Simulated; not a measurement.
# HfF6Rb2, HSE06: a self-consistent calculation at fixed positions

Program: an electronic-structure code (development build), plane waves with its own PAW datasets. The cell matches entry 1534288 of the Crystallography Open Database, at 1.024 times its volume per atom.

## Input

Lengths are in Å, energies in eV and positions fractional. Keys for the starting density, mixing and convergence are left out.

```yaml
crystal:
  lattice:
    - [6.183132, 0.0, 0.0]
    - [-3.091566, 5.35475, 0.0]
    - [0.0, 0.0, 4.853567]
  atoms:
    - { symbol: Hf, position: [0.0, 0.0, 0.0] }
    - { symbol: F, position: [0.167, 0.833, 0.206] }
    - { symbol: F, position: [0.167, 0.334, 0.206] }
    - { symbol: F, position: [0.666, 0.833, 0.206] }
    - { symbol: F, position: [0.833, 0.167, 0.794] }
    - { symbol: F, position: [0.334, 0.167, 0.794] }
    - { symbol: F, position: [0.833, 0.666, 0.794] }
    - { symbol: Rb, position: [0.3333, 0.6667, 0.691] }
    - { symbol: Rb, position: [0.6667, 0.3333, 0.309] }
kpoints:
  mp_grid: { grid: [2, 2, 3], shift: [0, 0, 0] }
magnetization:
  spin_polarized: false
scf:
  occupations: { method: fermi_dirac, width: 0.0556 }
hamiltonian:
  pseudopotentials: { kind: paw }
  xc: hse06
basis:
  ecutwfc: 420
```

## Result

The hybrid ran on the mesh above. Its free energy and density were then corrected to a 4×4×4 mesh, by adding the change that a PBE run showed between the two meshes.

- Free energy: -27124.4190 eV per cell, -3013.8243 eV per atom (its zero depends on the PAW datasets)
- Valence electrons: 86
- k-points at the start of the run: 6
- Spin: not polarised

Electrons near each atom are the smooth valence density's integral over a sphere (radii in Å: Hf 1.40, F 0.96, Rb 1.40). The spheres may overlap, only waves up to 11 Å⁻¹ are summed, and the values aren't ionic charges.

| Atom | Electrons |
|---|---|
| Hf 1 | 24.19 |
| F 2 | 6.76 |
| F 3 | 6.76 |
| F 4 | 6.76 |
| F 5 | 6.76 |
| F 6 | 6.76 |
| F 7 | 6.76 |
| Rb 8 | 7.45 |
| Rb 9 | 7.45 |

Long-wave Fourier components of the smooth valence density, as its integral over the cell times exp(-iG·r), in electrons:

| h k l | d, Å | Re | Im |
|---|---|---|---|
| 1 0 0 | 5.355 | 21.8 | 0.00 |
| 0 1 0 | 5.355 | 21.8 | 0.00 |
| 1 -1 0 | 5.355 | 21.8 | 0.00 |
| 0 0 1 | 4.854 | 27.5 | 0.00 |
| 1 0 1 | 3.596 | 20.7 | 0.00 |
| 1 0 -1 | 3.596 | 24.3 | 0.00 |
| 0 1 1 | 3.596 | 24.3 | 0.00 |
| 0 1 -1 | 3.596 | 20.7 | 0.00 |
| 1 -1 1 | 3.596 | 24.3 | 0.00 |
| 1 -1 -1 | 3.596 | 20.7 | 0.00 |
| 1 1 0 | 3.092 | 14.9 | 0.00 |
| 2 -1 0 | 3.092 | 14.9 | 0.00 |
| 1 -2 0 | 3.092 | 14.9 | 0.00 |
| 2 0 0 | 2.677 | -3.18 | 0.00 |

This state isn't known to be the ground state.
